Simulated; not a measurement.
# Ba2Os2Cl6, a composed functional: a self-consistent calculation at fixed positions

Program: an electronic-structure code (development build), plane waves with its own PAW datasets. The cell is a known structure type with other elements put in, then strained and with its atoms displaced. It was generated, and needn't be a real material.

## Input

Lengths are in Å, energies in eV and positions fractional. Keys for the starting density, mixing and convergence are left out.

```yaml
crystal:
  lattice:
    - [6.903885, 0.035354, -0.050976]
    - [-3.421325, 5.950954, 0.023567]
    - [-0.040131, -0.001747, 5.474583]
  atoms:
    - { symbol: Ba, position: [0.379005, 0.65446, 0.184159] }
    - { symbol: Ba, position: [0.706804, 0.354307, 0.797855] }
    - { symbol: Os, position: [0.963045, 0.971818, 0.080733] }
    - { symbol: Os, position: [0.006239, 0.989771, 0.481369] }
    - { symbol: Cl, position: [0.126683, 0.300398, 0.73708] }
    - { symbol: Cl, position: [0.623744, 0.855478, 0.817971] }
    - { symbol: Cl, position: [0.214449, 0.91492, 0.745685] }
    - { symbol: Cl, position: [0.848243, 0.659688, 0.233465] }
    - { symbol: Cl, position: [0.371284, 0.19632, 0.26525] }
    - { symbol: Cl, position: [0.815842, 0.124055, 0.295355] }
kpoints:
  mp_grid: { grid: [3, 3, 4], shift: [0.0, 0.5, 0.0] }
magnetization:
  spin_polarized: false
scf:
  occupations: { method: fermi_dirac }
  lower_state_search: "off"
hamiltonian:
  pseudopotentials: { kind: paw }
  xc: { exchange: r2scan, correlation: pbe }
basis:
  ecutwfc: 500
```

## Result

- Free energy: -41225.6624 eV per cell, -4122.5662 eV per atom (its zero depends on the PAW datasets)
- Energy extrapolated to zero smearing: -41225.5567 eV per cell
- Valence electrons: 94
- k-points at the start of the run: 19
- Spin: not polarised

Electrons near each atom are the smooth valence density's integral over a sphere (radii in Å: Ba 1.40, Os 1.40, Cl 1.28). The spheres may overlap, only waves up to 11 Å⁻¹ are summed, and the values aren't ionic charges.

| Atom | Electrons |
|---|---|
| Ba 1 | 7.42 |
| Ba 2 | 7.33 |
| Os 3 | 15.78 |
| Os 4 | 15.64 |
| Cl 5 | 6.40 |
| Cl 6 | 6.43 |
| Cl 7 | 6.44 |
| Cl 8 | 6.76 |
| Cl 9 | 6.37 |
| Cl 10 | 6.76 |

Long-wave Fourier components of the smooth valence density, as its integral over the cell times exp(-iG·r), in electrons:

| h k l | d, Å | Re | Im |
|---|---|---|---|
| 1 0 0 | 6.003 | 22.7 | 4.73 |
| 0 1 0 | 5.968 | 28.7 | 0.87 |
| 1 -1 0 | 5.949 | 26.3 | 0.93 |
| 0 0 1 | 5.474 | 3.35 | -8.13 |
| 1 0 -1 | 4.071 | -8.19 | 8.86 |
| 1 -1 -1 | 4.053 | -2.35 | 13.5 |
| 0 1 -1 | 4.035 | -7.45 | 9.45 |
| 0 1 1 | 4.033 | -0.08 | 1.09 |
| 1 0 1 | 4.019 | -2.42 | -0.57 |
| 1 -1 1 | 4.004 | -1.76 | -7.33 |
| 1 1 0 | 3.463 | 18.7 | 0.05 |
| 2 -1 0 | 3.451 | 20.0 | -3.26 |
| 1 -2 0 | 3.432 | 21.2 | -1.71 |
| 2 0 0 | 3.001 | 7.67 | 5.96 |

This state isn't known to be the ground state.
